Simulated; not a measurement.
# Sm10O10Cl10, a composed functional: a self-consistent calculation at fixed positions

Program: an electronic-structure code (development build), plane waves with its own PAW datasets. The cell is a slab in vacuum. It was generated, and needn't be a real material.

## Input

Lengths are in Å, energies in eV and positions fractional. Keys for the starting density, mixing and convergence are left out.

```yaml
crystal:
  lattice:
    - [6.85976, 0.0, 0.0]
    - [0.049516, -4.023271, 0.0]
    - [0.0, 0.0, 35.28724956]
  atoms:
    - { symbol: Sm, position: [0.173151, 0.499531, 0.24123332] }
    - { symbol: Sm, position: [0.165796, 0.518238, 0.35836781] }
    - { symbol: Sm, position: [0.200896, 0.502723, 0.47194022] }
    - { symbol: Sm, position: [0.204106, 0.51733, 0.5872518] }
    - { symbol: Sm, position: [0.197694, 0.53459, 0.70083331] }
    - { symbol: Sm, position: [0.840223, 0.026574, 0.30124078] }
    - { symbol: Sm, position: [0.855817, 0.020942, 0.41429171] }
    - { symbol: Sm, position: [0.859793, 0.027355, 0.52653084] }
    - { symbol: Sm, position: [0.867128, 0.005922, 0.64240668] }
    - { symbol: Sm, position: [0.868481, 0.022616, 0.75911979] }
    - { symbol: O, position: [0.000686, 0.012708, 0.24088021] }
    - { symbol: O, position: [0.018846, 0.002174, 0.35635925] }
    - { symbol: O, position: [0.010749, 0.036451, 0.47168994] }
    - { symbol: O, position: [0.033305, 0.046037, 0.58796531] }
    - { symbol: O, position: [0.025375, 0.040596, 0.70370281] }
    - { symbol: O, position: [0.985059, 0.498787, 0.29469271] }
    - { symbol: O, position: [0.012364, 0.534024, 0.40776912] }
    - { symbol: O, position: [0.028866, 0.507558, 0.52884974] }
    - { symbol: O, position: [0.032837, 0.55061, 0.64209998] }
    - { symbol: O, position: [0.046818, 0.553095, 0.75728688] }
    - { symbol: Cl, position: [0.620732, 0.512227, 0.24186128] }
    - { symbol: Cl, position: [0.642702, 0.526657, 0.35458276] }
    - { symbol: Cl, position: [0.638484, 0.540925, 0.4680496] }
    - { symbol: Cl, position: [0.665158, 0.544205, 0.58800444] }
    - { symbol: Cl, position: [0.653319, 0.555471, 0.70373194] }
    - { symbol: Cl, position: [0.363972, 0.007472, 0.29867433] }
    - { symbol: Cl, position: [0.390616, 0.987151, 0.41302851] }
    - { symbol: Cl, position: [0.385786, 0.018974, 0.52804067] }
    - { symbol: Cl, position: [0.405517, 0.027157, 0.64050642] }
    - { symbol: Cl, position: [0.416896, 0.043208, 0.75598637] }
kpoints:
  mp_grid: { grid: [3, 5, 1], shift: [0.0, 0.5, 0.0] }
magnetization:
  spin_polarized: false
scf:
  occupations: { method: methfessel_paxton, width: 0.0476 }
  lower_state_search: "off"
hamiltonian:
  pseudopotentials: { kind: paw }
  xc: { exchange: rpbe, correlation: pbe }
efield:
  axis: 3
  dipole_correction: true
basis:
  ecutwfc: 420
```

## Result

- Free energy: -99082.9775 eV per cell, -3302.7659 eV per atom (its zero depends on the PAW datasets)
- Energy extrapolated to zero smearing: -99082.9794 eV per cell
- Valence electrons: 290
- k-points at the start of the run: 8
- Spin: not polarised

Electrons near each atom are the smooth valence density's integral over a sphere (radii in Å: Sm 1.40, O 0.95, Cl 1.28). The spheres may overlap, only waves up to 11 Å⁻¹ are summed, and the values aren't ionic charges.

| Atom | Electrons |
|---|---|
| Sm 1 | 13.64 |
| Sm 2 | 13.89 |
| Sm 3 | 13.64 |
| Sm 4 | 13.69 |
| Sm 5 | 13.67 |
| Sm 6 | 13.70 |
| Sm 7 | 13.74 |
| Sm 8 | 13.71 |
| Sm 9 | 13.74 |
| Sm 10 | 13.69 |
| O 11 | 5.58 |
| O 12 | 5.73 |
| O 13 | 5.72 |
| O 14 | 5.69 |
| O 15 | 5.68 |
| O 16 | 5.69 |
| O 17 | 5.76 |
| O 18 | 5.69 |
| O 19 | 5.72 |
| O 20 | 5.62 |
| Cl 21 | 6.20 |
| Cl 22 | 6.25 |
| Cl 23 | 6.26 |
| Cl 24 | 6.25 |
| Cl 25 | 6.23 |
| Cl 26 | 6.23 |
| Cl 27 | 6.25 |
| Cl 28 | 6.26 |
| Cl 29 | 6.25 |
| Cl 30 | 6.21 |

Long-wave Fourier components of the smooth valence density, as the integral over the cell of the density times exp(-iG·r), in electrons:

| h k l | d, Å | Re | Im |
|---|---|---|---|
| 0 0 1 | 35.287 | -156 | -0.30 |
| 0 0 2 | 17.644 | -36.5 | 0.54 |
| 0 0 3 | 11.762 | 41.8 | -0.82 |
| 0 0 4 | 8.822 | 31.9 | 0.38 |
| 0 0 5 | 7.057 | -11.0 | 0.58 |
| 1 0 0 | 6.859 | 82.6 | -12.0 |
| 1 0 1 | 6.733 | -46.0 | 6.41 |
| 1 0 -1 | 6.733 | -42.3 | 7.90 |
| 1 0 2 | 6.393 | -18.8 | 1.86 |
| 1 0 -2 | 6.393 | -4.47 | -2.30 |
| 1 0 3 | 5.925 | 19.3 | -1.14 |
| 1 0 -3 | 5.925 | 7.45 | 0.90 |
| 0 0 6 | 5.881 | -29.4 | 0.39 |
| 1 0 4 | 5.415 | 15.8 | -3.75 |

This state isn't known to be the ground state. Spin polarisation was switched off, and a magnetic state may lie much lower.
